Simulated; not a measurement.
# LiMgO6H2, a composed functional: a self-consistent calculation at fixed positions

Program: an electronic-structure code (development build), plane waves with its own PAW datasets. The cell is a known structure type with other elements put in, then strained and with its atoms displaced. It was generated, and needn't be a real material.

## Input

Lengths are in Å, energies in eV and positions fractional. Keys for the starting density, mixing and convergence are left out.

```yaml
crystal:
  lattice:
    - [4.522891, 0.042769, 0.026889]
    - [-2.224407, 3.806852, 0.0151]
    - [-2.219107, 1.291459, 5.046648]
  atoms:
    - { symbol: Li, position: [0.491488, 0.51493, 0.485019] }
    - { symbol: Mg, position: [0.997201, 0.010801, 0.993848] }
    - { symbol: O, position: [0.10339, 0.450533, 0.769392] }
    - { symbol: O, position: [0.538823, 0.882252, 0.766483] }
    - { symbol: O, position: [0.115223, 0.904725, 0.775434] }
    - { symbol: O, position: [0.447499, 0.103258, 0.227378] }
    - { symbol: O, position: [0.887105, 0.549023, 0.221422] }
    - { symbol: O, position: [0.87374, 0.094674, 0.226855] }
    - { symbol: H, position: [0.256387, 0.735516, 0.7804] }
    - { symbol: H, position: [0.721544, 0.261467, 0.212436] }
kpoints:
  mp_grid: { grid: [3, 3, 2], shift: [0, 0, 0] }
magnetization:
  spin_polarized: false
scf:
  occupations: { method: fermi_dirac, width: 0.0136 }
hamiltonian:
  pseudopotentials: { kind: paw }
  xc:
    exchange: pbe
    correlation: pbe
    exx: { coeff: 0.22, omega: 0.313 }
basis:
  ecutwfc: 420
```

## Result

The hybrid ran on the mesh above. Its free energy and density were then corrected to a 5×5×4 mesh, by adding the change that a PBE run showed between the two meshes.

- Free energy: -5542.8247 eV per cell, -554.2825 eV per atom (its zero depends on the PAW datasets)
- Valence electrons: 51
- k-points at the start of the run: 10
- Spin: not polarised

Electrons near each atom are the smooth valence density's integral over a sphere (radii in Å: Li 1.40, Mg 1.40, O 0.95, H 0.66). The spheres may overlap, only waves up to 11 Å⁻¹ are summed, and the values aren't ionic charges.

| Atom | Electrons |
|---|---|
| Li 1 | 2.30 |
| Mg 2 | 11.77 |
| O 3 | 5.59 |
| O 4 | 5.54 |
| O 5 | 5.53 |
| O 6 | 5.57 |
| O 7 | 5.57 |
| O 8 | 5.52 |
| H 9 | 1.19 |
| H 10 | 1.22 |

Long-wave Fourier components of the smooth valence density, as its integral over the cell times exp(-iG·r), in electrons:

| h k l | d, Å | Re | Im |
|---|---|---|---|
| 0 0 1 | 5.050 | 11.1 | 0.19 |
| 1 0 0 | 3.817 | 11.3 | 0.08 |
| 1 -1 -1 | 3.740 | 11.5 | -0.33 |
| 0 1 0 | 3.698 | 12.1 | 0.04 |
| 1 0 -1 | 3.461 | -0.36 | -0.51 |
| 1 -1 0 | 3.444 | -0.17 | 0.75 |
| 0 1 1 | 3.436 | 0.63 | -0.51 |
| 1 0 1 | 2.750 | 18.7 | 1.09 |
| 1 -1 -2 | 2.700 | 17.6 | -0.59 |
| 0 1 -1 | 2.673 | 17.0 | -0.77 |
| 0 0 2 | 2.525 | -13.9 | 0.22 |
| 0 1 2 | 2.393 | -1.56 | -0.15 |
| 1 -1 1 | 2.387 | -1.22 | 0.10 |
| 1 0 -2 | 2.379 | -1.35 | -0.26 |

This state isn't known to be the ground state.
